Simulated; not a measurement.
# In2Tm4, PBE +U: a self-consistent calculation at fixed positions

Program: an electronic-structure code (development build), plane waves with its own PAW datasets. The cell matches entry 1538933 of the Crystallography Open Database, at 1.007 times its volume per atom.

## Input

Lengths are in Å, energies in eV and positions fractional. Keys for the starting density, mixing and convergence are left out.

```yaml
crystal:
  lattice:
    - [5.28699269, 0.0, 0.0]
    - [-2.64349635, 4.57867201, 0.0]
    - [0.0, 0.0, 6.63731108]
  atoms:
    - { symbol: In, position: [0.3333, 0.6667, 0.25] }
    - { symbol: In, position: [0.6666, 0.3333, 0.75] }
    - { symbol: Tm, position: [0.3333, 0.6667, 0.75] }
    - { symbol: Tm, position: [0.6666, 0.3333, 0.25] }
    - { symbol: Tm, position: [0.0, 0.0, 0.0] }
    - { symbol: Tm, position: [0.0, 0.0, 0.5] }
kpoints:
  mp_grid: { grid: [4, 4, 3], shift: [0.0, 0.0, 0.0] }
magnetization:
  spin_polarized: true
scf:
  occupations: { method: fermi_dirac, width: 0.1222 }
hamiltonian:
  pseudopotentials: { kind: paw }
  xc: pbe
  hubbard:
    projectors: all-electron-ortho-atomic
    sites: [{ species: Tm, l: f, u_eff: 5.74 }]
basis:
  ecutwfc: 420
```

## Result

- Free energy: -62841.5462 eV per cell, -10473.5910 eV per atom (its zero depends on the PAW datasets)
- Energy extrapolated to zero smearing: -62841.3959 eV per cell
- Valence electrons: 118
- k-points at the start of the run: 26 (the crystal's symmetry wasn't imposed)
- Spin: collinear
- Total spin moment of the cell: about 4.4 μB

Electrons near each atom are the smooth valence density's integral over a sphere (radii in Å: In 1.40, Tm 1.40). The spheres may overlap, only waves up to 11 Å⁻¹ are summed, and the values aren't ionic charges. The spin moments are the program's own, from other spheres that don't overlap.

| Atom | Electrons | Spin moment, μB |
|---|---|---|
| In 1 | 11.57 | 0.02 |
| In 2 | 11.57 | 0.02 |
| Tm 3 | 20.95 | 1.05 |
| Tm 4 | 20.95 | 1.05 |
| Tm 5 | 20.92 | 1.04 |
| Tm 6 | 20.92 | 1.04 |

Long-wave Fourier components of the smooth valence density, as its integral over the cell times exp(-iG·r), in electrons:

| h k l | d, Å | Re | Im |
|---|---|---|---|
| 0 1 0 | 4.579 | 8.96 | 0.00 |
| 1 -1 0 | 4.579 | 8.94 | -0.01 |
| 1 0 0 | 4.579 | 8.94 | -0.01 |
| 0 1 1 | 3.769 | -15.0 | 0.00 |
| 0 1 -1 | 3.769 | 15.0 | 0.00 |
| 1 -1 1 | 3.769 | -15.0 | 0.00 |
| 1 -1 -1 | 3.769 | 15.0 | 0.00 |
| 1 0 1 | 3.769 | 15.0 | 0.00 |
| 1 0 -1 | 3.769 | -15.0 | 0.00 |
| 0 0 2 | 3.319 | -16.5 | 0.00 |
| 0 1 2 | 2.687 | 51.3 | 0.00 |
| 0 1 -2 | 2.687 | 51.3 | 0.00 |
| 1 -1 2 | 2.687 | 51.3 | 0.01 |
| 1 -1 -2 | 2.687 | 51.3 | 0.01 |

This state isn't known to be the ground state. An open f shell has many self-consistent states, and a run often ends in a higher one.
